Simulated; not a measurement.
# Y2W4, PBE: a self-consistent calculation at fixed positions

Program: an electronic-structure code (development build), plane waves with its own PAW datasets. The cell is a known structure type with other elements put in, then strained and with its atoms displaced. It was generated, and needn't be a real material.

## Input

Lengths are in Å, energies in eV and positions fractional. Keys for the starting density, mixing and convergence are left out.

```yaml
crystal:
  lattice:
    - [-0.035529, 4.046123, 4.044376]
    - [4.040528, 0.002931, 4.005916]
    - [4.041012, 4.008146, 0.002447]
  atoms:
    - { symbol: "Y", position: [0.969007, 0.979736, 0.032038] }
    - { symbol: "Y", position: [0.26563, 0.265148, 0.231966] }
    - { symbol: W, position: [0.623566, 0.600553, 0.612095] }
    - { symbol: W, position: [0.130801, 0.618584, 0.614022] }
    - { symbol: W, position: [0.6221, 0.605808, 0.127379] }
    - { symbol: W, position: [0.554767, 0.135966, 0.673286] }
kpoints:
  mp_grid: { grid: [4, 4, 4], shift: [0.0, 0.5, 0.5] }
magnetization:
  spin_polarized: false
scf:
  occupations: { method: cold, width: 0.0117 }
  lower_state_search: "off"
hamiltonian:
  pseudopotentials: { kind: paw }
  xc: pbe
basis:
  ecutwfc: 420
```

## Result

- Free energy: -49234.4583 eV per cell, -8205.7431 eV per atom (its zero depends on the PAW datasets)
- Energy extrapolated to zero smearing: -49234.4584 eV per cell
- Valence electrons: 78
- k-points at the start of the run: 32
- Spin: not polarised

Electrons near each atom are the smooth valence density's integral over a sphere (radii in Å: Y 1.40, W 1.40). The spheres may overlap, only waves up to 11 Å⁻¹ are summed, and the values aren't ionic charges.

| Atom | Electrons |
|---|---|
| Y 1 | 8.90 |
| Y 2 | 8.93 |
| W 3 | 12.36 |
| W 4 | 12.36 |
| W 5 | 12.34 |
| W 6 | 12.38 |

Long-wave Fourier components of the smooth valence density, as its integral over the cell times exp(-iG·r), in electrons:

| h k l | d, Å | Re | Im |
|---|---|---|---|
| 1 0 0 | 4.703 | -11.1 | 4.29 |
| 1 1 1 | 4.649 | -6.50 | -6.50 |
| 0 0 1 | 4.645 | -4.99 | 6.23 |
| 0 1 0 | 4.644 | -10.7 | 5.14 |
| 0 1 1 | 4.058 | 5.87 | -1.03 |
| 1 0 1 | 4.025 | 1.86 | -0.02 |
| 1 1 0 | 4.024 | -0.89 | 3.11 |
| 1 -1 0 | 2.870 | 10.7 | -4.17 |
| 1 0 -1 | 2.870 | 7.67 | 5.58 |
| 2 1 1 | 2.860 | 8.87 | 3.02 |
| 1 1 2 | 2.846 | 9.95 | -3.81 |
| 1 2 1 | 2.845 | 9.92 | 0.16 |
| 0 1 -1 | 2.832 | 9.65 | -1.54 |
| 1 -1 -1 | 2.458 | 8.22 | 14.5 |

This state isn't known to be the ground state.
